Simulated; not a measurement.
# Bi4CdS7, a composed functional: a self-consistent calculation at fixed positions

Program: an electronic-structure code (development build), plane waves with its own PAW datasets. The cell is a known structure type with other elements put in, then strained and with its atoms displaced. It was generated, and needn't be a real material.

## Input

Lengths are in Å, energies in eV and positions fractional. Keys for the starting density, mixing and convergence are left out.

```yaml
crystal:
  lattice:
    - [0.0472, 4.053734, 0.026176]
    - [6.542357, -1.950965, -0.120471]
    - [3.213691, -0.040619, -11.685631]
  atoms:
    - { symbol: Bi, position: [0.132951, 0.248027, 0.068623] }
    - { symbol: Bi, position: [0.92116, 0.784859, 0.933869] }
    - { symbol: Bi, position: [0.27364, 0.633294, 0.364728] }
    - { symbol: Bi, position: [0.694072, 0.336603, 0.660176] }
    - { symbol: Cd, position: [0.039399, 0.011583, 0.501993] }
    - { symbol: S, position: [0.939218, 0.936037, 0.299437] }
    - { symbol: S, position: [0.007744, 0.059027, 0.69386] }
    - { symbol: S, position: [0.287174, 0.507247, 0.848001] }
    - { symbol: S, position: [0.766918, 0.510722, 0.162036] }
    - { symbol: S, position: [0.374991, 0.709242, 0.553817] }
    - { symbol: S, position: [0.601989, 0.276799, 0.463539] }
    - { symbol: S, position: [0.509831, 0.021989, 0.010106] }
kpoints:
  mp_grid: { grid: [5, 3, 2], shift: [0.0, 0.0, 0.5] }
magnetization:
  spin_polarized: false
scf:
  occupations: { method: fermi_dirac }
  lower_state_search: "off"
hamiltonian:
  pseudopotentials: { kind: paw }
  xc: { exchange: { pbe: 0.23, b88: 0.77 }, correlation: vwn5 }
basis:
  ecutwfc: 420
```

## Result

- Free energy: -64898.9872 eV per cell, -5408.2489 eV per atom (its zero depends on the PAW datasets)
- Energy extrapolated to zero smearing: -64898.9867 eV per cell
- Valence electrons: 122
- k-points at the start of the run: 15
- Spin: not polarised

Electrons near each atom are the smooth valence density's integral over a sphere (radii in Å: Bi 1.40, Cd 1.40, S 1.32). The spheres may overlap, only waves up to 11 Å⁻¹ are summed, and the values aren't ionic charges.

| Atom | Electrons |
|---|---|
| Bi 1 | 12.63 |
| Bi 2 | 12.57 |
| Bi 3 | 12.69 |
| Bi 4 | 12.72 |
| Cd 5 | 18.80 |
| S 6 | 5.29 |
| S 7 | 5.44 |
| S 8 | 5.19 |
| S 9 | 5.17 |
| S 10 | 5.37 |
| S 11 | 5.44 |
| S 12 | 5.34 |

Long-wave Fourier components of the smooth valence density, as its integral over the cell times exp(-iG·r), in electrons:

| h k l | d, Å | Re | Im |
|---|---|---|---|
| 0 0 1 | 11.631 | -13.1 | 1.28 |
| 0 1 1 | 6.336 | -1.13 | 2.22 |
| 0 1 0 | 6.301 | 7.96 | -3.04 |
| 0 0 2 | 5.815 | 28.4 | -1.25 |
| 0 1 2 | 5.037 | -9.43 | -1.34 |
| 0 1 -1 | 4.984 | -14.0 | -0.95 |
| 1 0 0 | 3.888 | 22.7 | -5.78 |
| 0 0 3 | 3.877 | 5.75 | -2.61 |
| 1 -1 0 | 3.829 | 17.0 | -3.01 |
| 0 1 3 | 3.815 | -27.5 | 3.22 |
| 0 1 -2 | 3.777 | 46.1 | 1.62 |
| 1 0 1 | 3.772 | -10.2 | 1.34 |
| 1 -1 -1 | 3.748 | -6.43 | 0.90 |
| 1 0 -1 | 3.608 | 10.8 | 4.43 |

This state isn't known to be the ground state.
